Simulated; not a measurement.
# CrEuO3, r2SCAN: a self-consistent calculation at fixed positions

Program: an electronic-structure code (development build), plane waves with its own PAW datasets. The cell is a known structure type with other elements put in, at an estimated volume. It was generated, and needn't be a real material.

## Input

Lengths are in Å, energies in eV and positions fractional. Keys for the starting density, mixing and convergence are left out.

```yaml
crystal:
  lattice:
    - [3.985983, 0.0, 0.0]
    - [0.0, 3.985983, 0.0]
    - [0.0, 0.0, 3.985983]
  atoms:
    - { symbol: Cr, position: [0.5, 0.5, 0.5] }
    - { symbol: Eu, position: [0.0, 0.0, 0.0] }
    - { symbol: O, position: [0.5, 0.5, 0.0] }
    - { symbol: O, position: [0.0, 0.5, 0.5] }
    - { symbol: O, position: [0.5, 0.0, 0.5] }
kpoints:
  mp_grid: { grid: [5, 5, 5], shift: [0.5, 0.5, 0.5] }
magnetization:
  spin_polarized: false
scf:
  occupations: { method: gaussian, width: 0.0841 }
  lower_state_search: "off"
hamiltonian:
  pseudopotentials: { kind: paw }
  xc: r2scan
basis:
  ecutwfc: 500
```

## Result

- Free energy: -13865.3044 eV per cell, -2773.0609 eV per atom (its zero depends on the PAW datasets)
- Energy extrapolated to zero smearing: -13865.2485 eV per cell
- Valence electrons: 49
- k-points at the start of the run: 10
- Spin: not polarised

Electrons near each atom are the smooth valence density's integral over a sphere (radii in Å: Cr 1.40, Eu 1.40, O 0.95). The spheres may overlap, only waves up to 11 Å⁻¹ are summed, and the values aren't ionic charges.

| Atom | Electrons |
|---|---|
| Cr 1 | 13.99 |
| Eu 2 | 14.52 |
| O 3 | 5.68 |
| O 4 | 5.68 |
| O 5 | 5.68 |

Long-wave Fourier components of the smooth valence density, as the integral over the cell of the density times exp(-iG·r), in electrons:

| h k l | d, Å | Re | Im |
|---|---|---|---|
| 0 0 1 | 3.986 | -4.12 | 0.00 |
| 0 1 0 | 3.986 | -4.12 | 0.00 |
| 1 0 0 | 3.986 | -4.12 | 0.00 |
| 0 1 1 | 2.818 | 13.6 | 0.00 |
| 0 1 -1 | 2.818 | 13.6 | 0.00 |
| 1 0 1 | 2.818 | 13.6 | 0.00 |
| 1 0 -1 | 2.818 | 13.6 | 0.00 |
| 1 1 0 | 2.818 | 13.6 | 0.00 |
| 1 -1 0 | 2.818 | 13.6 | 0.00 |
| 1 1 1 | 2.301 | 10.5 | 0.00 |
| 1 1 -1 | 2.301 | 10.5 | 0.00 |
| 1 -1 1 | 2.301 | 10.5 | 0.00 |
| 1 -1 -1 | 2.301 | 10.5 | 0.00 |
| 0 0 2 | 1.993 | 21.4 | 0.00 |

A later search on this cell and these settings reached a state 95 meV per atom lower, so the state above isn't the ground state. Spin polarisation was switched off, and a magnetic state may lie much lower.
